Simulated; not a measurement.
# Ge4Ir4Ce4, PBE +U: a self-consistent calculation at fixed positions

Program: an electronic-structure code (development build), plane waves with its own PAW datasets. The cell matches entry 4002635 of the Crystallography Open Database, at 1.020 times its volume per atom.

## Input

Lengths are in Å, energies in eV and positions fractional. Keys for the starting density, mixing and convergence are left out.

```yaml
crystal:
  lattice:
    - [7.118348, 0.0, 0.0]
    - [0.0, 4.402868, 0.0]
    - [0.0, 0.0, 7.622632]
  atoms:
    - { symbol: Ge, position: [0.31949, 0.25, 0.41591] }
    - { symbol: Ge, position: [0.18051, 0.75, 0.91591] }
    - { symbol: Ge, position: [0.81949, 0.25, 0.08409] }
    - { symbol: Ge, position: [0.68051, 0.75, 0.58409] }
    - { symbol: Ir, position: [0.70834, 0.25, 0.41068] }
    - { symbol: Ir, position: [0.79166, 0.75, 0.91068] }
    - { symbol: Ir, position: [0.20834, 0.25, 0.08932] }
    - { symbol: Ir, position: [0.29166, 0.75, 0.58932] }
    - { symbol: Ce, position: [0.98895, 0.25, 0.69917] }
    - { symbol: Ce, position: [0.51105, 0.75, 0.19917] }
    - { symbol: Ce, position: [0.48895, 0.25, 0.80083] }
    - { symbol: Ce, position: [0.01105, 0.75, 0.30083] }
kpoints:
  mp_grid: { grid: [3, 4, 3], shift: [0.5, 0.0, 0.0] }
magnetization:
  spin_polarized: false
scf:
  occupations: { method: gaussian, width: 0.0145 }
hamiltonian:
  pseudopotentials: { kind: paw }
  xc: pbe
  hubbard:
    projectors: all-electron-ortho-atomic
    sites:
      - { species: Ce, l: f, u_eff: 2.98 }
      - { species: Ir, l: d, u_eff: 3.46 }
basis:
  ecutwfc: 420
```

## Result

- Free energy: -91217.6695 eV per cell, -7601.4725 eV per atom (its zero depends on the PAW datasets)
- Energy extrapolated to zero smearing: -91217.6682 eV per cell
- Valence electrons: 172
- k-points at the start of the run: 12
- Spin: not polarised

Electrons near each atom are the smooth valence density's integral over a sphere (radii in Å: Ge 1.40, Ir 1.40, Ce 1.40). The spheres may overlap, only waves up to 11 Å⁻¹ are summed, and the values aren't ionic charges.

| Atom | Electrons |
|---|---|
| Ge 1 | 13.16 |
| Ge 2 | 13.16 |
| Ge 3 | 13.16 |
| Ge 4 | 13.16 |
| Ir 5 | 16.14 |
| Ir 6 | 16.14 |
| Ir 7 | 16.14 |
| Ir 8 | 16.14 |
| Ce 9 | 9.36 |
| Ce 10 | 9.36 |
| Ce 11 | 9.36 |
| Ce 12 | 9.36 |

Eigenvalues of the Hubbard occupation matrices (for one spin):

- Ir 5 5d: 0.75 0.80 0.80 0.86 0.86
- Ir 6 5d: 0.75 0.80 0.80 0.86 0.86
- Ir 7 5d: 0.75 0.80 0.80 0.86 0.86
- Ir 8 5d: 0.75 0.80 0.80 0.86 0.86
- Ce 9 4f: 0.02 0.03 0.04 0.05 0.07 0.12 0.12
- Ce 10 4f: 0.02 0.03 0.04 0.05 0.07 0.12 0.12
- Ce 11 4f: 0.02 0.03 0.04 0.05 0.07 0.12 0.12
- Ce 12 4f: 0.02 0.03 0.04 0.05 0.07 0.12 0.12

Long-wave Fourier components of the smooth valence density, as its integral over the cell times exp(-iG·r), in electrons:

| h k l | d, Å | Re | Im |
|---|---|---|---|
| 1 0 1 | 5.203 | 19.6 | 0.00 |
| 1 0 -1 | 5.203 | 19.6 | 0.00 |
| 0 1 1 | 3.813 | -23.9 | 0.00 |
| 0 1 -1 | 3.813 | 23.9 | 0.00 |
| 0 0 2 | 3.811 | 22.2 | 0.00 |
| 2 0 0 | 3.559 | -44.4 | 0.00 |
| 1 1 1 | 3.361 | -4.70 | 0.00 |
| 1 1 -1 | 3.361 | -4.70 | 0.00 |
| 1 -1 1 | 3.361 | 4.70 | 0.00 |
| 1 -1 -1 | 3.361 | 4.70 | 0.00 |
| 1 0 2 | 3.360 | -5.45 | 0.00 |
| 1 0 -2 | 3.360 | 5.45 | 0.00 |
| 2 0 1 | 3.225 | 1.50 | 0.00 |
| 2 0 -1 | 3.225 | -1.50 | 0.00 |

This state isn't known to be the ground state.
